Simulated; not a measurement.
# Bi2O4SnMgSr2, r2SCAN: a self-consistent calculation at fixed positions

Program: an electronic-structure code (development build), plane waves with its own PAW datasets. The cell is a crystal's, with a point defect. It was generated, and needn't be a real material.

## Input

Lengths are in Å, energies in eV and positions fractional. Keys for the starting density, mixing and convergence are left out.

```yaml
crystal:
  lattice:
    - [5.534435, 0.046174, 0.209731]
    - [2.715882, -6.394989, 0.144704]
    - [-0.205309, 0.035078, -5.363563]
  atoms:
    - { symbol: Bi, position: [0.101699, 0.851251, 0.772733] }
    - { symbol: Bi, position: [0.890535, 0.162065, 0.249905] }
    - { symbol: O, position: [0.210119, 0.003678, 0.029797] }
    - { symbol: O, position: [0.748881, 0.025587, 0.510111] }
    - { symbol: O, position: [0.716302, 0.976953, 0.964238] }
    - { symbol: O, position: [0.220004, 0.00852, 0.478703] }
    - { symbol: Sn, position: [0.709971, 0.517532, 0.728374] }
    - { symbol: Mg, position: [0.262108, 0.480696, 0.257247] }
    - { symbol: Sr, position: [0.385029, 0.204924, 0.722897] }
    - { symbol: Sr, position: [0.587815, 0.794843, 0.26977] }
kpoints:
  mp_grid: { grid: [4, 3, 4], shift: [0.0, 0.0, 0.5] }
magnetization:
  spin_polarized: false
scf:
  occupations: { method: fermi_dirac }
  lower_state_search: "off"
hamiltonian:
  pseudopotentials: { kind: paw }
  xc: r2scan
total_charge: -1
basis:
  ecutwfc: 500
```

## Result

- Free energy: -42160.5019 eV per cell, -4216.0502 eV per atom (its zero depends on the PAW datasets)
- Energy extrapolated to zero smearing: -42160.4373 eV per cell
- Valence electrons: 99
- k-points at the start of the run: 24
- Spin: not polarised

Electrons near each atom are the smooth valence density's integral over a sphere (radii in Å: Bi 1.40, O 0.95, Sn 1.40, Mg 1.40, Sr 1.40). The spheres may overlap, only waves up to 11 Å⁻¹ are summed, and the values aren't ionic charges.

| Atom | Electrons |
|---|---|
| Bi 1 | 13.15 |
| Bi 2 | 13.10 |
| O 3 | 5.91 |
| O 4 | 5.81 |
| O 5 | 5.72 |
| O 6 | 5.85 |
| Sn 7 | 12.37 |
| Mg 8 | 8.89 |
| Sr 9 | 8.36 |
| Sr 10 | 8.29 |

Long-wave Fourier components of the smooth valence density, as its integral over the cell times exp(-iG·r), in electrons:

| h k l | d, Å | Re | Im |
|---|---|---|---|
| 0 1 0 | 6.417 | 20.2 | -0.85 |
| 0 0 1 | 5.352 | -2.66 | 2.67 |
| 1 0 0 | 5.104 | 4.10 | 2.34 |
| 1 1 0 | 5.041 | 12.4 | -4.34 |
| 0 1 -1 | 4.138 | 9.17 | 4.83 |
| 0 1 1 | 4.082 | -5.24 | 1.28 |
| 1 0 -1 | 3.820 | 3.37 | 0.05 |
| 1 1 -1 | 3.815 | -0.75 | 0.64 |
| 1 0 1 | 3.579 | 0.48 | -2.98 |
| 1 1 1 | 3.539 | 1.77 | 1.50 |
| 1 -1 0 | 3.410 | 8.19 | -0.56 |
| 1 2 0 | 3.354 | 9.82 | 0.99 |
| 0 2 0 | 3.208 | 19.2 | -0.45 |
| 1 -1 -1 | 2.924 | -35.5 | -2.84 |

This state isn't known to be the ground state.
